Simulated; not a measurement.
# HK2Cl6, PBE: a self-consistent calculation at fixed positions

Program: an electronic-structure code (development build), plane waves with its own PAW datasets. The cell is a known structure type with other elements put in, at an estimated volume. It was generated, and needn't be a real material.

## Input

Lengths are in Å, energies in eV and positions fractional. Keys for the starting density, mixing and convergence are left out.

```yaml
crystal:
  lattice:
    - [0.0, 4.844845, 4.844845]
    - [4.844845, 0.0, 4.844845]
    - [4.844845, 4.844845, 0.0]
  atoms:
    - { symbol: H, position: [0.0, 0.0, 0.0] }
    - { symbol: K, position: [0.25, 0.25, 0.25] }
    - { symbol: K, position: [0.75, 0.75, 0.75] }
    - { symbol: Cl, position: [0.76, 0.24, 0.24] }
    - { symbol: Cl, position: [0.24, 0.76, 0.24] }
    - { symbol: Cl, position: [0.24, 0.76, 0.76] }
    - { symbol: Cl, position: [0.76, 0.24, 0.76] }
    - { symbol: Cl, position: [0.24, 0.24, 0.76] }
    - { symbol: Cl, position: [0.76, 0.76, 0.24] }
kpoints:
  mp_grid: { grid: [3, 3, 3], shift: [0.0, 0.0, 0.0] }
magnetization:
  spin_polarized: false
scf:
  occupations: { method: gaussian, width: 0.1372 }
  lower_state_search: "off"
hamiltonian:
  pseudopotentials: { kind: paw }
  xc: pbe
basis:
  ecutwfc: 420
```

## Result

- Free energy: -9572.3860 eV per cell, -1063.5984 eV per atom (its zero depends on the PAW datasets)
- Energy extrapolated to zero smearing: -9572.2860 eV per cell
- Valence electrons: 61
- k-points at the start of the run: 4
- Spin: not polarised

Electrons near each atom are the smooth valence density's integral over a sphere (radii in Å: H 0.66, K 1.40, Cl 1.28). The spheres may overlap, only waves up to 11 Å⁻¹ are summed, and the values aren't ionic charges.

| Atom | Electrons |
|---|---|
| H 1 | 0.33 |
| K 2 | 7.80 |
| K 3 | 7.80 |
| Cl 4 | 6.00 |
| Cl 5 | 6.00 |
| Cl 6 | 6.00 |
| Cl 7 | 6.00 |
| Cl 8 | 6.00 |
| Cl 9 | 6.00 |

Long-wave Fourier components of the smooth valence density, as its integral over the cell times exp(-iG·r), in electrons:

| h k l | d, Å | Re | Im |
|---|---|---|---|
| 0 0 1 | 5.594 | 2.91 | 0.00 |
| 0 1 0 | 5.594 | 2.91 | 0.00 |
| 1 0 0 | 5.594 | 2.91 | 0.00 |
| 1 1 1 | 5.594 | 2.91 | 0.00 |
| 0 1 1 | 4.845 | -2.12 | 0.00 |
| 1 0 1 | 4.845 | -2.12 | 0.00 |
| 1 1 0 | 4.845 | -2.12 | 0.00 |
| 0 1 -1 | 3.426 | 3.63 | 0.00 |
| 1 0 -1 | 3.426 | 3.63 | 0.00 |
| 1 1 2 | 3.426 | 3.63 | 0.00 |
| 1 -1 0 | 3.426 | 3.63 | 0.00 |
| 1 2 1 | 3.426 | 3.63 | 0.00 |
| 2 1 1 | 3.426 | 3.63 | 0.00 |
| 0 0 2 | 2.797 | -27.5 | 0.00 |

This state isn't known to be the ground state.
